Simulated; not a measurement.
# Al2C2Mg, a composed functional: a self-consistent calculation at fixed positions

Program: an electronic-structure code (development build), plane waves with its own PAW datasets. The cell is strained, with displaced atoms. It was generated, and needn't be a real material.

## Input

Lengths are in Å, energies in eV and positions fractional. Keys for the starting density, mixing and convergence are left out.

```yaml
crystal:
  lattice:
    - [3.332097, -0.014543, 0.061374]
    - [-1.678643, 3.01837, -0.039815]
    - [0.105718, -0.018157, 5.936029]
  atoms:
    - { symbol: Al, position: [0.306932, 0.626852, 0.383546] }
    - { symbol: Al, position: [0.687629, 0.318981, 0.664354] }
    - { symbol: C, position: [0.268321, 0.65165, 0.764866] }
    - { symbol: C, position: [0.748272, 0.32347, 0.322974] }
    - { symbol: Mg, position: [0.880208, 0.945728, 0.009187] }
kpoints:
  mp_grid: { grid: [6, 6, 3], shift: [0.5, 0.0, 0.0] }
magnetization:
  spin_polarized: false
scf:
  occupations: { method: fermi_dirac }
  lower_state_search: "off"
hamiltonian:
  pseudopotentials: { kind: paw }
  xc: { exchange: { b88: 0.21, rpbe: 0.79 }, correlation: pbesol }
basis:
  ecutwfc: 420
```

## Result

- Free energy: -3517.6749 eV per cell, -703.5350 eV per atom (its zero depends on the PAW datasets)
- Energy extrapolated to zero smearing: -3517.6749 eV per cell
- Valence electrons: 24
- k-points at the start of the run: 54
- Spin: not polarised

Electrons near each atom are the smooth valence density's integral over a sphere (radii in Å: Al 1.40, C 1.06, Mg 1.40). The spheres may overlap, only waves up to 11 Å⁻¹ are summed, and the values aren't ionic charges.

| Atom | Electrons |
|---|---|
| Al 1 | 3.23 |
| Al 2 | 3.14 |
| C 3 | 3.94 |
| C 4 | 4.06 |
| Mg 5 | 9.05 |

Long-wave Fourier components of the smooth valence density, as its integral over the cell times exp(-iG·r), in electrons:

| h k l | d, Å | Re | Im |
|---|---|---|---|
| 0 0 1 | 5.933 | 5.10 | 0.23 |
| 0 1 0 | 3.011 | 3.42 | 2.04 |
| 0 0 2 | 2.966 | 2.79 | 1.79 |
| 1 -1 0 | 2.925 | 1.77 | 3.43 |
| 1 0 0 | 2.904 | 4.57 | 4.86 |
| 0 1 -1 | 2.691 | 10.1 | 4.04 |
| 0 1 1 | 2.679 | 3.79 | 2.59 |
| 1 -1 1 | 2.660 | 5.24 | 2.91 |
| 1 0 1 | 2.639 | 8.94 | 2.91 |
| 1 -1 -1 | 2.588 | 8.74 | 3.41 |
| 1 0 -1 | 2.579 | 0.95 | 3.98 |
| 1 -1 2 | 2.120 | 7.85 | 0.00 |
| 0 1 -2 | 2.119 | 5.62 | 2.88 |
| 0 1 2 | 2.107 | 7.81 | 0.30 |

This state isn't known to be the ground state.
